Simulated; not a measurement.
# CrS2Li, a composed functional: a self-consistent calculation at fixed positions

Program: an electronic-structure code (development build), plane waves with its own PAW datasets. The cell is strained, with displaced atoms. It was generated, and needn't be a real material.

## Input

Lengths are in Å, energies in eV and positions fractional. Keys for the starting density, mixing and convergence are left out.

```yaml
crystal:
  lattice:
    - [1.744231, 3.005459, -0.007577]
    - [-1.677607, 2.966994, -0.010371]
    - [0.004867, -0.01805, 5.88056]
  atoms:
    - { symbol: Cr, position: [0.010948, 0.010606, 0.009591], spin: 3.0 }
    - { symbol: S, position: [0.356534, 0.311666, 0.237302], spin: 0.0 }
    - { symbol: S, position: [0.671836, 0.661289, 0.782566], spin: 0.0 }
    - { symbol: Li, position: [0.972483, 0.00214, 0.47872], spin: 0.0 }
kpoints:
  mp_grid: { grid: [4, 4, 2], shift: [0, 0, 0] }
magnetization:
  spin_polarized: true
scf:
  occupations: { method: cold, width: 0.0314 }
hamiltonian:
  pseudopotentials: { kind: paw }
  xc: { exchange: pbesol, correlation: pbesol, exx: { coeff: 0.281 } }
basis:
  ecutwfc: 420
```

## Result

The hybrid ran on the mesh above. Its free energy and density were then corrected to a 6×6×3 mesh, by adding the change that a PBEsol run showed between the two meshes.

- Free energy: -5348.6514 eV per cell, -1337.1628 eV per atom (its zero depends on the PAW datasets)
- Valence electrons: 29
- k-points at the start of the run: 20
- Spin: collinear
- Total spin moment of the cell: about 3.0 μB

Electrons near each atom are the smooth valence density's integral over a sphere (radii in Å: Cr 1.40, S 1.32, Li 1.40). The spheres may overlap, only waves up to 11 Å⁻¹ are summed, and the values aren't ionic charges. The spin moments are the program's own, from other spheres that don't overlap.

| Atom | Electrons | Spin moment, μB |
|---|---|---|
| Cr 1 | 13.48 | 2.78 |
| S 2 | 5.55 | -0.05 |
| S 3 | 5.49 | -0.08 |
| Li 4 | 2.93 | 0.00 |

Long-wave Fourier components of the smooth valence density, as the integral over the cell of the density times exp(-iG·r), in electrons:

| h k l | d, Å | Re | Im |
|---|---|---|---|
| 0 0 1 | 5.880 | 11.2 | -1.16 |
| 1 0 0 | 2.998 | 8.20 | -0.06 |
| 1 1 0 | 2.986 | 8.41 | -0.93 |
| 0 0 2 | 2.940 | 6.00 | 0.02 |
| 0 1 0 | 2.940 | 8.67 | -0.85 |
| 1 0 -1 | 2.672 | 10.0 | -0.23 |
| 1 0 1 | 2.669 | 3.07 | -1.05 |
| 1 1 -1 | 2.669 | 2.89 | -0.94 |
| 1 1 1 | 2.656 | 10.0 | -2.41 |
| 0 1 -1 | 2.635 | 10.1 | 0.70 |
| 0 1 1 | 2.625 | 2.85 | -1.39 |
| 1 1 -2 | 2.101 | 8.87 | -0.26 |
| 1 0 -2 | 2.101 | 9.95 | 0.28 |
| 1 0 2 | 2.097 | 8.70 | -0.76 |

This state isn't known to be the ground state. The atoms' spin moments are those before the correction to the finer mesh. A hybrid can settle in a wrong state on a partly filled d or f shell, so these values are doubtful.
